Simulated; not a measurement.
# S8PbTi6, LDA: a self-consistent calculation at fixed positions

Program: an electronic-structure code (development build), plane waves with its own PAW datasets. The cell is a known structure type with other elements put in, at an estimated volume. It was generated, and needn't be a real material.

## Input

Lengths are in Å, energies in eV and positions fractional. Keys for the starting density, mixing and convergence are left out.

```yaml
crystal:
  lattice:
    - [4.584648, 2.646944, 3.802098]
    - [-4.584648, 2.646944, 3.802098]
    - [0.0, -5.293898, 3.802098]
  atoms:
    - { symbol: S, position: [0.243, 0.243, 0.243] }
    - { symbol: S, position: [0.757, 0.757, 0.757] }
    - { symbol: S, position: [0.3827, 0.1233, 0.7435] }
    - { symbol: S, position: [0.7435, 0.3827, 0.1233] }
    - { symbol: S, position: [0.1233, 0.7435, 0.3827] }
    - { symbol: S, position: [0.6173, 0.8767, 0.2565] }
    - { symbol: S, position: [0.2565, 0.6173, 0.8767] }
    - { symbol: S, position: [0.8767, 0.2565, 0.6173] }
    - { symbol: Pb, position: [0.0, 0.0, 0.0] }
    - { symbol: Ti, position: [0.228, 0.4144, 0.5627] }
    - { symbol: Ti, position: [0.5627, 0.228, 0.4144] }
    - { symbol: Ti, position: [0.4144, 0.5627, 0.228] }
    - { symbol: Ti, position: [0.772, 0.5856, 0.4373] }
    - { symbol: Ti, position: [0.4373, 0.772, 0.5856] }
    - { symbol: Ti, position: [0.5856, 0.4373, 0.772] }
kpoints:
  mp_grid: { grid: [3, 3, 3], shift: [0.0, 0.0, 0.0] }
magnetization:
  spin_polarized: false
scf:
  occupations: { method: methfessel_paxton, width: 0.026 }
  lower_state_search: "off"
hamiltonian:
  pseudopotentials: { kind: paw }
  xc: lda
basis:
  ecutwfc: 420
```

## Result

- Free energy: -33277.3668 eV per cell, -2218.4911 eV per atom (its zero depends on the PAW datasets)
- Energy extrapolated to zero smearing: -33277.3670 eV per cell
- Valence electrons: 134
- k-points at the start of the run: 6
- Spin: not polarised

Electrons near each atom are the smooth valence density's integral over a sphere (radii in Å: S 1.32, Pb 1.40, Ti 1.40). The spheres may overlap, only waves up to 11 Å⁻¹ are summed, and the values aren't ionic charges.

| Atom | Electrons |
|---|---|
| S 1 | 5.47 |
| S 2 | 5.47 |
| S 3 | 5.41 |
| S 4 | 5.41 |
| S 5 | 5.41 |
| S 6 | 5.41 |
| S 7 | 5.41 |
| S 8 | 5.41 |
| Pb 9 | 11.86 |
| Ti 10 | 11.30 |
| Ti 11 | 11.30 |
| Ti 12 | 11.30 |
| Ti 13 | 11.30 |
| Ti 14 | 11.30 |
| Ti 15 | 11.30 |

Long-wave Fourier components of the smooth valence density, as its integral over the cell times exp(-iG·r), in electrons:

| h k l | d, Å | Re | Im |
|---|---|---|---|
| 0 0 1 | 6.517 | -23.2 | 0.00 |
| 0 1 0 | 6.517 | -23.2 | 0.00 |
| 1 0 0 | 6.517 | -23.2 | 0.00 |
| 1 0 1 | 4.632 | 16.7 | 0.00 |
| 0 1 1 | 4.632 | 16.7 | 0.00 |
| 1 1 0 | 4.632 | 16.7 | 0.00 |
| 0 1 -1 | 4.585 | 15.8 | 0.00 |
| 1 0 -1 | 4.585 | 15.8 | 0.00 |
| 1 -1 0 | 4.585 | 15.8 | 0.00 |
| 1 1 1 | 3.802 | 22.3 | 0.00 |
| 1 1 -1 | 3.750 | 12.3 | 0.00 |
| 1 -1 1 | 3.750 | 12.3 | 0.00 |
| 1 -1 -1 | 3.750 | 12.3 | 0.00 |
| 0 0 2 | 3.259 | 0.41 | 0.00 |

This state isn't known to be the ground state.
